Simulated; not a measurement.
# Pb2S4N4C4, a composed functional: a self-consistent calculation at fixed positions

Program: an electronic-structure code (development build), plane waves with its own PAW datasets. The cell is strained, with displaced atoms. It was generated, and needn't be a real material.

## Input

Lengths are in Å, energies in eV and positions fractional. Keys for the starting density, mixing and convergence are left out.

```yaml
crystal:
  lattice:
    - [4.702882, 3.491938, -0.037886]
    - [4.503704, -3.198755, 0.094311]
    - [0.326183, 0.177542, -7.982682]
  atoms:
    - { symbol: Pb, position: [0.891747, 0.106457, 0.749699] }
    - { symbol: Pb, position: [0.110665, 0.888245, 0.247909] }
    - { symbol: S, position: [0.761233, 0.647397, 0.671265] }
    - { symbol: S, position: [0.349738, 0.232427, 0.826845] }
    - { symbol: S, position: [0.237136, 0.344636, 0.326393] }
    - { symbol: S, position: [0.642197, 0.770362, 0.173011] }
    - { symbol: "N", position: [0.280664, 0.8308, 0.55274] }
    - { symbol: "N", position: [0.169822, 0.715762, 0.945912] }
    - { symbol: "N", position: [0.7186, 0.172871, 0.448932] }
    - { symbol: "N", position: [0.831115, 0.280973, 0.052932] }
    - { symbol: C, position: [0.482985, 0.750906, 0.601239] }
    - { symbol: C, position: [0.250863, 0.510809, 0.903515] }
    - { symbol: C, position: [0.510812, 0.250185, 0.401576] }
    - { symbol: C, position: [0.751426, 0.48238, 0.102198] }
kpoints:
  mp_grid: { grid: [3, 4, 3], shift: [0.5, 0.0, 0.5] }
magnetization:
  spin_polarized: false
scf:
  occupations: { method: gaussian, width: 0.0663 }
  lower_state_search: "off"
hamiltonian:
  pseudopotentials: { kind: paw }
  xc: { exchange: r2scan, correlation: pbe }
basis:
  ecutwfc: 500
```

## Result

- Free energy: -30006.0450 eV per cell, -2143.2889 eV per atom (its zero depends on the PAW datasets)
- Energy extrapolated to zero smearing: -30006.0450 eV per cell
- Valence electrons: 88
- k-points at the start of the run: 19
- Spin: not polarised

Electrons near each atom are the smooth valence density's integral over a sphere (radii in Å: Pb 1.40, S 1.32, N 1.02, C 1.06). The spheres may overlap, only waves up to 11 Å⁻¹ are summed, and the values aren't ionic charges.

| Atom | Electrons |
|---|---|
| Pb 1 | 11.76 |
| Pb 2 | 11.76 |
| S 3 | 5.62 |
| S 4 | 5.81 |
| S 5 | 5.64 |
| S 6 | 5.74 |
| N 7 | 5.24 |
| N 8 | 5.47 |
| N 9 | 5.18 |
| N 10 | 5.47 |
| C 11 | 4.62 |
| C 12 | 5.12 |
| C 13 | 4.54 |
| C 14 | 5.06 |

Long-wave Fourier components of the smooth valence density, as the integral over the cell of the density times exp(-iG·r), in electrons:

| h k l | d, Å | Re | Im |
|---|---|---|---|
| 0 0 1 | 7.980 | 0.12 | 0.00 |
| 1 0 0 | 5.562 | 8.31 | -0.40 |
| 0 1 0 | 5.254 | 8.71 | -0.05 |
| 1 0 1 | 4.684 | 2.27 | -0.06 |
| 1 1 0 | 4.595 | 20.1 | -0.15 |
| 1 0 -1 | 4.452 | 12.9 | -0.35 |
| 0 1 -1 | 4.416 | -12.5 | -0.04 |
| 0 1 1 | 4.361 | -2.22 | 0.19 |
| 1 1 1 | 4.039 | -0.11 | 0.27 |
| 0 0 2 | 3.990 | -10.7 | -0.43 |
| 1 1 -1 | 3.926 | 0.14 | 0.09 |
| 1 -1 0 | 3.338 | -2.41 | -0.01 |
| 1 0 2 | 3.328 | 2.23 | 0.03 |
| 0 1 -2 | 3.198 | -22.7 | -0.09 |

This state isn't known to be the ground state.
